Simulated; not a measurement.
# AuAgCs2Cl6, PBE: a self-consistent calculation at fixed positions

Program: an electronic-structure code (development build), plane waves with its own PAW datasets. The cell is strained, with displaced atoms. It was generated, and needn't be a real material.

## Input

Lengths are in Å, energies in eV and positions fractional. Keys for the starting density, mixing and convergence are left out.

```yaml
crystal:
  lattice:
    - [-0.024479, 7.46959, -0.039302]
    - [7.30428, -0.024479, -0.08576]
    - [3.703872, 3.751873, -5.531004]
  atoms:
    - { symbol: Au, position: [0.996944, 0.973541, 0.00673] }
    - { symbol: Ag, position: [0.5055, 0.495916, 0.978522] }
    - { symbol: Cs, position: [0.776475, 0.25269, 0.485828] }
    - { symbol: Cs, position: [0.260079, 0.74118, 0.519919] }
    - { symbol: Cl, position: [0.29604, 0.265537, 0.408369] }
    - { symbol: Cl, position: [0.717553, 0.702539, 0.568975] }
    - { symbol: Cl, position: [0.223055, 0.230495, 0.007842] }
    - { symbol: Cl, position: [0.228164, 0.771151, 0.0214] }
    - { symbol: Cl, position: [0.79096, 0.787654, 0.98715] }
    - { symbol: Cl, position: [0.770372, 0.246366, 0.984489] }
kpoints:
  mp_grid: { grid: [3, 3, 4], shift: [0.0, 0.5, 0.0] }
magnetization:
  spin_polarized: false
scf:
  occupations: { method: fermi_dirac }
  lower_state_search: "off"
hamiltonian:
  pseudopotentials: { kind: paw }
  xc: pbe
basis:
  ecutwfc: 420
```

## Result

- Free energy: -38568.6161 eV per cell, -3856.8616 eV per atom (its zero depends on the PAW datasets)
- Energy extrapolated to zero smearing: -38568.6041 eV per cell
- Valence electrons: 98
- k-points at the start of the run: 19
- Spin: not polarised

Electrons near each atom are the smooth valence density's integral over a sphere (radii in Å: Au 1.40, Ag 1.40, Cs 1.40, Cl 1.28). The spheres may overlap, only waves up to 11 Å⁻¹ are summed, and the values aren't ionic charges.

| Atom | Electrons |
|---|---|
| Au 1 | 17.93 |
| Ag 2 | 18.11 |
| Cs 3 | 6.68 |
| Cs 4 | 6.68 |
| Cl 5 | 6.23 |
| Cl 6 | 6.29 |
| Cl 7 | 6.18 |
| Cl 8 | 6.24 |
| Cl 9 | 6.36 |
| Cl 10 | 6.14 |

Long-wave Fourier components of the smooth valence density, as the integral over the cell of the density times exp(-iG·r), in electrons:

| h k l | d, Å | Re | Im |
|---|---|---|---|
| 1 0 1 | 6.199 | -0.63 | -2.30 |
| 0 1 1 | 6.140 | -1.12 | -1.56 |
| 1 0 0 | 6.137 | 1.53 | 0.83 |
| 0 1 0 | 6.008 | -0.35 | 1.79 |
| 0 0 1 | 5.467 | 32.8 | 1.00 |
| 1 -1 0 | 5.239 | 31.5 | -3.82 |
| 1 1 1 | 5.204 | 31.7 | 7.25 |
| 1 1 2 | 3.816 | 28.7 | 2.27 |
| 1 -1 -1 | 3.800 | 29.2 | -4.29 |
| 1 -1 1 | 3.765 | 28.0 | -2.34 |
| 2 0 1 | 3.735 | 27.9 | -0.64 |
| 1 1 0 | 3.725 | 28.5 | 1.48 |
| 0 2 1 | 3.651 | 26.7 | 10.9 |
| 0 1 2 | 3.292 | 9.34 | -1.74 |

This state isn't known to be the ground state.
